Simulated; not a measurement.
# Ta4Cu2Se10, a composed functional: a self-consistent calculation at fixed positions

Program: an electronic-structure code (development build), plane waves with its own PAW datasets. The cell is a known structure type with other elements put in, at an estimated volume. It was generated, and needn't be a real material.

## Input

Lengths are in Å, energies in eV and positions fractional. Keys for the starting density, mixing and convergence are left out.

```yaml
crystal:
  lattice:
    - [3.46656, 0.0, 0.0]
    - [0.0, 5.911407, 0.0]
    - [0.0, 0.0, 15.64541]
  atoms:
    - { symbol: Ta, position: [0.25, 0.4822, 0.11304] }
    - { symbol: Ta, position: [0.75, 0.5178, 0.61304] }
    - { symbol: Ta, position: [0.75, 0.5178, 0.88696] }
    - { symbol: Ta, position: [0.25, 0.4822, 0.38696] }
    - { symbol: Cu, position: [0.75, 0.471, 0.25] }
    - { symbol: Cu, position: [0.25, 0.529, 0.75] }
    - { symbol: Se, position: [0.25, 0.255, 0.5365] }
    - { symbol: Se, position: [0.75, 0.745, 0.0365] }
    - { symbol: Se, position: [0.75, 0.745, 0.4635] }
    - { symbol: Se, position: [0.25, 0.255, 0.9635] }
    - { symbol: Se, position: [0.75, 0.177, 0.14863] }
    - { symbol: Se, position: [0.25, 0.823, 0.64863] }
    - { symbol: Se, position: [0.25, 0.823, 0.85137] }
    - { symbol: Se, position: [0.75, 0.177, 0.35137] }
    - { symbol: Se, position: [0.75, 0.262, 0.75] }
    - { symbol: Se, position: [0.25, 0.738, 0.25] }
kpoints:
  mp_grid: { grid: [5, 3, 2], shift: [0.5, 0.0, 0.0] }
magnetization:
  spin_polarized: false
scf:
  occupations: { method: methfessel_paxton, width: 0.1858 }
  lower_state_search: "off"
hamiltonian:
  pseudopotentials: { kind: paw }
  xc: { exchange: rpw86, correlation: none }
basis:
  ecutwfc: 420
```

## Result

- Free energy: -107344.2289 eV per cell, -6709.0143 eV per atom (its zero depends on the PAW datasets)
- Energy extrapolated to zero smearing: -107344.2296 eV per cell
- Valence electrons: 250
- k-points at the start of the run: 12
- Spin: not polarised

Electrons near each atom are the smooth valence density's integral over a sphere (radii in Å: Ta 1.40, Cu 1.40, Se 1.40). The spheres may overlap, only waves up to 11 Å⁻¹ are summed, and the values aren't ionic charges.

| Atom | Electrons |
|---|---|
| Ta 1 | 11.24 |
| Ta 2 | 11.24 |
| Ta 3 | 11.24 |
| Ta 4 | 11.24 |
| Cu 5 | 19.19 |
| Cu 6 | 19.19 |
| Se 7 | 15.21 |
| Se 8 | 15.21 |
| Se 9 | 15.21 |
| Se 10 | 15.21 |
| Se 11 | 15.19 |
| Se 12 | 15.19 |
| Se 13 | 15.19 |
| Se 14 | 15.19 |
| Se 15 | 15.24 |
| Se 16 | 15.24 |

Long-wave Fourier components of the smooth valence density, as its integral over the cell times exp(-iG·r), in electrons:

| h k l | d, Å | Re | Im |
|---|---|---|---|
| 0 0 2 | 7.823 | -23.0 | 0.00 |
| 0 1 0 | 5.911 | -55.1 | 0.00 |
| 0 1 1 | 5.530 | -9.06 | 0.00 |
| 0 1 -1 | 5.530 | 9.06 | 0.00 |
| 0 1 2 | 4.716 | 21.0 | 0.00 |
| 0 1 -2 | 4.716 | 21.0 | 0.00 |
| 0 0 4 | 3.911 | 14.0 | 0.00 |
| 0 1 3 | 3.911 | -5.45 | 0.00 |
| 0 1 -3 | 3.911 | 5.45 | 0.00 |
| 1 0 1 | 3.385 | 36.1 | 0.00 |
| 1 0 -1 | 3.385 | -36.1 | 0.00 |
| 0 1 4 | 3.262 | -22.0 | 0.00 |
| 0 1 -4 | 3.262 | -22.0 | 0.00 |
| 1 1 0 | 2.990 | 19.5 | 0.00 |

This state isn't known to be the ground state.
